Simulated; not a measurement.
# Eu3Bi4, PBE: a self-consistent calculation at fixed positions

Program: an electronic-structure code (development build), plane waves with its own PAW datasets. The cell is a crystal's, with a point defect. It was generated, and needn't be a real material.

## Input

Lengths are in Å, energies in eV and positions fractional. Keys for the starting density, mixing and convergence are left out.

```yaml
crystal:
  lattice:
    - [-3.169604, 6.391115, 3.141127]
    - [3.282218, -3.236867, 6.477488]
    - [3.195293, 3.19671, 0.023384]
  atoms:
    - { symbol: Eu, position: [0.014064, 0.986597, 0.996711] }
    - { symbol: Eu, position: [0.05639, 0.476513, 0.490081] }
    - { symbol: Eu, position: [0.495101, 0.750564, 0.755416] }
    - { symbol: Bi, position: [0.244044, 0.390318, 0.868901] }
    - { symbol: Bi, position: [0.251204, 0.90918, 0.414215] }
    - { symbol: Bi, position: [0.723671, 0.148049, 0.664241] }
    - { symbol: Bi, position: [0.761045, 0.613936, 0.155823] }
kpoints:
  mp_grid: { grid: [3, 3, 4], shift: [0.5, 0.5, 0.0] }
magnetization:
  spin_polarized: false
scf:
  occupations: { method: fermi_dirac }
  lower_state_search: "off"
hamiltonian:
  pseudopotentials: { kind: paw }
  xc: pbe
basis:
  ecutwfc: 420
```

## Result

- Free energy: -75867.8156 eV per cell, -10838.2594 eV per atom (its zero depends on the PAW datasets)
- Energy extrapolated to zero smearing: -75866.5553 eV per cell
- Valence electrons: 111
- k-points at the start of the run: 19
- Spin: not polarised

Electrons near each atom are the smooth valence density's integral over a sphere (radii in Å: Eu 1.40, Bi 1.40). The spheres may overlap, only waves up to 11 Å⁻¹ are summed, and the values aren't ionic charges.

| Atom | Electrons |
|---|---|
| Eu 1 | 14.74 |
| Eu 2 | 14.84 |
| Eu 3 | 14.70 |
| Bi 4 | 13.07 |
| Bi 5 | 12.99 |
| Bi 6 | 12.79 |
| Bi 7 | 12.86 |

Long-wave Fourier components of the smooth valence density, as its integral over the cell times exp(-iG·r), in electrons:

| h k l | d, Å | Re | Im |
|---|---|---|---|
| 0 1 0 | 7.814 | -1.03 | 11.0 |
| 1 0 0 | 7.322 | 13.2 | -7.27 |
| 1 -1 0 | 5.913 | -1.79 | 13.7 |
| 1 1 0 | 4.911 | -1.09 | -11.5 |
| 1 0 1 | 4.326 | 4.32 | -8.91 |
| 0 0 1 | 4.311 | -1.04 | 14.5 |
| 0 2 0 | 3.907 | 15.7 | 5.06 |
| 0 1 1 | 3.879 | 11.3 | 4.30 |
| 1 -1 1 | 3.860 | 6.32 | -6.31 |
| 1 -2 0 | 3.745 | -5.20 | -17.9 |
| 1 1 1 | 3.714 | -3.34 | 7.10 |
| 0 1 -1 | 3.678 | -4.20 | -0.48 |
| 2 0 0 | 3.661 | -6.85 | -11.0 |
| 2 -1 0 | 3.578 | 9.02 | -9.50 |

This state isn't known to be the ground state.
